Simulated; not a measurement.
# Rb2Cl6Sc2, PBE: a self-consistent calculation at fixed positions

Program: an electronic-structure code (development build), plane waves with its own PAW datasets. The cell is a known structure type with other elements put in, at an estimated volume. It was generated, and needn't be a real material.

## Input

Lengths are in Å, energies in eV and positions fractional. Keys for the starting density, mixing and convergence are left out.

```yaml
crystal:
  lattice:
    - [7.199325, 0.0, 0.0]
    - [-3.599662, 6.234803, 0.0]
    - [0.0, 0.0, 6.1109]
  atoms:
    - { symbol: Rb, position: [0.3333, 0.6667, 0.75] }
    - { symbol: Rb, position: [0.6666, 0.3333, 0.25] }
    - { symbol: Cl, position: [0.164, 0.328, 0.25] }
    - { symbol: Cl, position: [0.836, 0.164, 0.75] }
    - { symbol: Cl, position: [0.672, 0.836, 0.25] }
    - { symbol: Cl, position: [0.836, 0.672, 0.75] }
    - { symbol: Cl, position: [0.164, 0.836, 0.25] }
    - { symbol: Cl, position: [0.328, 0.164, 0.75] }
    - { symbol: Sc, position: [0.0, 0.0, 0.0] }
    - { symbol: Sc, position: [0.0, 0.0, 0.5] }
kpoints:
  mp_grid: { grid: [3, 3, 3], shift: [0.0, 0.0, 0.5] }
magnetization:
  spin_polarized: false
scf:
  occupations: { method: fermi_dirac, width: 0.0238 }
  lower_state_search: "off"
hamiltonian:
  pseudopotentials: { kind: paw }
  xc: pbe
basis:
  ecutwfc: 420
```

## Result

- Free energy: -17302.7087 eV per cell, -1730.2709 eV per atom (its zero depends on the PAW datasets)
- Energy extrapolated to zero smearing: -17302.7002 eV per cell
- Valence electrons: 82
- k-points at the start of the run: 8
- Spin: not polarised

Electrons near each atom are the smooth valence density's integral over a sphere (radii in Å: Rb 1.40, Cl 1.28, Sc 1.40). The spheres may overlap, only waves up to 11 Å⁻¹ are summed, and the values aren't ionic charges.

| Atom | Electrons |
|---|---|
| Rb 1 | 7.43 |
| Rb 2 | 7.43 |
| Cl 3 | 6.27 |
| Cl 4 | 6.27 |
| Cl 5 | 6.27 |
| Cl 6 | 6.27 |
| Cl 7 | 6.27 |
| Cl 8 | 6.27 |
| Sc 9 | 9.73 |
| Sc 10 | 9.73 |

Long-wave Fourier components of the smooth valence density, as its integral over the cell times exp(-iG·r), in electrons:

| h k l | d, Å | Re | Im |
|---|---|---|---|
| 0 1 0 | 6.235 | 18.3 | 0.00 |
| 1 0 0 | 6.235 | 18.3 | 0.00 |
| 1 -1 0 | 6.235 | 18.3 | 0.00 |
| 0 1 1 | 4.364 | -1.71 | 0.00 |
| 0 1 -1 | 4.364 | 1.71 | 0.00 |
| 1 0 1 | 4.364 | 1.71 | 0.00 |
| 1 0 -1 | 4.364 | -1.71 | 0.00 |
| 1 -1 1 | 4.364 | -1.71 | 0.00 |
| 1 -1 -1 | 4.364 | 1.71 | 0.00 |
| 1 -2 0 | 3.600 | 16.0 | 0.00 |
| 1 1 0 | 3.600 | 16.0 | 0.00 |
| 2 -1 0 | 3.600 | 16.0 | 0.01 |
| 0 2 0 | 3.117 | -2.25 | 0.00 |
| 2 0 0 | 3.117 | -2.24 | 0.00 |

This state isn't known to be the ground state.
